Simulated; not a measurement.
# N4P2Li2, r2SCAN: a self-consistent calculation at fixed positions

Program: an electronic-structure code (development build), plane waves with its own PAW datasets. The cell is disordered. It was generated, and needn't be a real material.

## Input

Lengths are in Å, energies in eV and positions fractional. Keys for the starting density, mixing and convergence are left out.

```yaml
crystal:
  lattice:
    - [4.297457, -0.033078, -0.702945]
    - [-0.538176, 3.710493, -0.011325]
    - [0.01316, -0.773446, 4.886476]
  atoms:
    - { symbol: "N", position: [0.348344, 0.163275, 0.721608] }
    - { symbol: "N", position: [0.960583, 0.827342, 0.442491] }
    - { symbol: "N", position: [0.532618, 0.000184, 0.017308] }
    - { symbol: "N", position: [0.195065, 0.550786, 0.620856] }
    - { symbol: P, position: [0.091834, 0.122162, 0.154344] }
    - { symbol: P, position: [0.372587, 0.695344, 0.287834] }
    - { symbol: Li, position: [0.770348, 0.530031, 0.968326] }
    - { symbol: Li, position: [0.707669, 0.284913, 0.447365] }
kpoints:
  mp_grid: { grid: [4, 5, 4], shift: [0.0, 0.0, 0.5] }
magnetization:
  spin_polarized: false
scf:
  occupations: { method: cold, width: 0.2256 }
  lower_state_search: "off"
hamiltonian:
  pseudopotentials: { kind: paw }
  xc: r2scan
basis:
  ecutwfc: 500
```

## Result

- Free energy: -3455.7617 eV per cell, -431.9702 eV per atom (its zero depends on the PAW datasets)
- Energy extrapolated to zero smearing: -3455.7546 eV per cell
- Valence electrons: 36
- k-points at the start of the run: 40
- Spin: not polarised

Electrons near each atom are the smooth valence density's integral over a sphere (radii in Å: N 1.02, P 1.39, Li 1.40). The spheres may overlap, only waves up to 11 Å⁻¹ are summed, and the values aren't ionic charges.

| Atom | Electrons |
|---|---|
| N 1 | 4.53 |
| N 2 | 4.67 |
| N 3 | 4.67 |
| N 4 | 4.62 |
| P 5 | 4.84 |
| P 6 | 5.02 |
| Li 7 | 3.24 |
| Li 8 | 3.48 |

Long-wave Fourier components of the smooth valence density, as the integral over the cell of the density times exp(-iG·r), in electrons:

| h k l | d, Å | Re | Im |
|---|---|---|---|
| 0 0 1 | 4.802 | -2.41 | -1.01 |
| 1 0 0 | 4.233 | -0.90 | -4.52 |
| 0 1 0 | 3.643 | 2.38 | 0.26 |
| 1 0 -1 | 3.511 | -8.67 | 4.59 |
| 0 1 -1 | 3.203 | 0.30 | -0.01 |
| 1 -1 0 | 3.042 | -2.35 | -2.95 |
| 1 0 1 | 2.921 | -1.31 | 0.76 |
| 0 1 1 | 2.674 | 5.17 | -3.17 |
| 1 -1 1 | 2.597 | 0.28 | -0.02 |
| 1 1 0 | 2.547 | -2.54 | 3.37 |
| 1 -1 -1 | 2.543 | -2.64 | 0.75 |
| 1 1 -1 | 2.514 | -2.87 | -1.69 |
| 0 0 2 | 2.401 | 3.90 | -1.20 |
| 1 0 -2 | 2.275 | 5.79 | 5.18 |

This state isn't known to be the ground state.
